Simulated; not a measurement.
# Ru4Si4Gd2, PBE +U: a self-consistent calculation at fixed positions

Program: an electronic-structure code (development build), plane waves with its own PAW datasets. The cell is a known structure type with other elements put in, at an estimated volume. It was generated, and needn't be a real material.

## Input

Lengths are in Å, energies in eV and positions fractional. Keys for the starting density, mixing and convergence are left out.

```yaml
crystal:
  lattice:
    - [4.13281426, 0.0, 0.0]
    - [0.0, 4.13281426, 0.0]
    - [0.0, 0.0, 9.69526818]
  atoms:
    - { symbol: Ru, position: [0.0, 0.0, 0.0] }
    - { symbol: Ru, position: [0.5, 0.5, 0.0] }
    - { symbol: Si, position: [0.0, 0.0, 0.5] }
    - { symbol: Si, position: [0.5, 0.5, 0.5] }
    - { symbol: Ru, position: [0.0, 0.5, 0.376] }
    - { symbol: Ru, position: [0.5, 0.0, 0.624] }
    - { symbol: Si, position: [0.0, 0.5, 0.131] }
    - { symbol: Si, position: [0.5, 0.0, 0.869] }
    - { symbol: Gd, position: [0.0, 0.5, 0.744] }
    - { symbol: Gd, position: [0.5, 0.0, 0.256] }
kpoints:
  mp_grid: { grid: [4, 4, 2], shift: [0.0, 0.0, 0.0] }
magnetization:
  spin_polarized: true
scf:
  occupations: { method: fermi_dirac }
hamiltonian:
  pseudopotentials: { kind: paw }
  xc: pbe
  hubbard:
    projectors: all-electron-ortho-atomic
    sites: [{ species: Gd, l: f, u_eff: 6.83 }]
basis:
  ecutwfc: 420
```

## Result

- Free energy: -44729.4629 eV per cell, -4472.9463 eV per atom (its zero depends on the PAW datasets)
- Energy extrapolated to zero smearing: -44729.3429 eV per cell
- Valence electrons: 116
- k-points at the start of the run: 12
- Spin: collinear
- Total spin moment of the cell: about 14.5 μB

Electrons near each atom are the smooth valence density's integral over a sphere (radii in Å: Ru 1.40, Si 1.40, Gd 1.40). The spheres may overlap, only waves up to 11 Å⁻¹ are summed, and the values aren't ionic charges. The spin moments are the program's own, from other spheres that don't overlap.

| Atom | Electrons | Spin moment, μB |
|---|---|---|
| Ru 1 | 15.38 | -0.03 |
| Ru 2 | 15.38 | -0.03 |
| Si 3 | 3.87 | 0.01 |
| Si 4 | 3.87 | 0.01 |
| Ru 5 | 15.63 | 0.02 |
| Ru 6 | 15.63 | 0.02 |
| Si 7 | 3.96 | 0.00 |
| Si 8 | 3.96 | 0.00 |
| Gd 9 | 15.70 | 7.11 |
| Gd 10 | 15.70 | 7.11 |

Long-wave Fourier components of the smooth valence density, as its integral over the cell times exp(-iG·r), in electrons:

| h k l | d, Å | Re | Im |
|---|---|---|---|
| 0 0 1 | 9.695 | 5.27 | 0.00 |
| 0 0 2 | 4.848 | 2.97 | 0.00 |
| 0 1 1 | 3.802 | 0.00 | -5.69 |
| 0 1 -1 | 3.802 | 0.00 | 5.69 |
| 1 0 1 | 3.802 | 0.00 | 5.69 |
| 1 0 -1 | 3.802 | 0.00 | -5.69 |
| 0 0 3 | 3.232 | 32.8 | 0.00 |
| 0 1 2 | 3.145 | 0.00 | -16.2 |
| 0 1 -2 | 3.145 | 0.00 | 16.2 |
| 1 0 2 | 3.145 | 0.00 | 16.2 |
| 1 0 -2 | 3.145 | 0.00 | -16.2 |
| 1 1 0 | 2.922 | -20.3 | 0.00 |
| 1 -1 0 | 2.922 | -20.3 | 0.00 |
| 1 1 1 | 2.798 | 28.8 | 0.00 |

This state isn't known to be the ground state.
